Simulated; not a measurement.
# Au2Sr2Sb2, a composed functional: a self-consistent calculation at fixed positions

Program: an electronic-structure code (development build), plane waves with its own PAW datasets. The cell matches entry 1510286 of the Crystallography Open Database, at 1.007 times its volume per atom.

## Input

Lengths are in Å, energies in eV and positions fractional. Keys for the starting density, mixing and convergence are left out.

```yaml
crystal:
  lattice:
    - [2.341205, 4.055085, 0.0]
    - [-2.341205, 4.055085, 0.0]
    - [0.0, 0.0, 8.715375]
  atoms:
    - { symbol: Au, position: [0.0, 0.0, 0.0] }
    - { symbol: Au, position: [0.0, 0.0, 0.5] }
    - { symbol: Sr, position: [0.3333, 0.3334, 0.25] }
    - { symbol: Sr, position: [0.6666, 0.6667, 0.75] }
    - { symbol: Sb, position: [0.3333, 0.3334, 0.75] }
    - { symbol: Sb, position: [0.6666, 0.6667, 0.25] }
kpoints:
  mp_grid: { grid: [5, 5, 2], shift: [0.0, 0.0, 0.5] }
magnetization:
  spin_polarized: false
scf:
  occupations: { method: fermi_dirac }
  lower_state_search: "off"
hamiltonian:
  pseudopotentials: { kind: paw }
  xc:
    exchange: { pbe: { weight: 1.0, kappa: 0.458, mu: 0.1561 } }
    correlation: pbesol
basis:
  ecutwfc: 420
```

## Result

- Free energy: -45979.7246 eV per cell, -7663.2874 eV per atom (its zero depends on the PAW datasets)
- Energy extrapolated to zero smearing: -45979.6715 eV per cell
- Valence electrons: 88
- k-points at the start of the run: 9
- Spin: not polarised

Electrons near each atom are the smooth valence density's integral over a sphere (radii in Å: Au 1.40, Sr 1.40, Sb 1.40). The spheres may overlap, only waves up to 11 Å⁻¹ are summed, and the values aren't ionic charges.

| Atom | Electrons |
|---|---|
| Au 1 | 17.66 |
| Au 2 | 17.66 |
| Sr 3 | 8.34 |
| Sr 4 | 8.34 |
| Sb 5 | 13.27 |
| Sb 6 | 13.27 |

Long-wave Fourier components of the smooth valence density, as its integral over the cell times exp(-iG·r), in electrons:

| h k l | d, Å | Re | Im |
|---|---|---|---|
| 0 0 2 | 4.358 | -6.15 | 0.00 |
| 0 1 0 | 4.055 | 11.8 | 0.01 |
| 1 0 0 | 4.055 | 11.8 | -0.01 |
| 1 1 0 | 4.055 | 11.8 | 0.00 |
| 0 1 1 | 3.677 | 8.02 | 0.00 |
| 0 1 -1 | 3.677 | -8.02 | 0.00 |
| 1 0 1 | 3.677 | 8.02 | 0.00 |
| 1 0 -1 | 3.677 | -8.02 | 0.00 |
| 1 1 1 | 3.677 | -8.02 | 0.00 |
| 1 1 -1 | 3.677 | 8.02 | 0.00 |
| 0 1 2 | 2.969 | 36.6 | 0.00 |
| 0 1 -2 | 2.969 | 36.6 | 0.00 |
| 1 0 2 | 2.969 | 36.6 | 0.00 |
| 1 0 -2 | 2.969 | 36.6 | 0.00 |

This state isn't known to be the ground state.
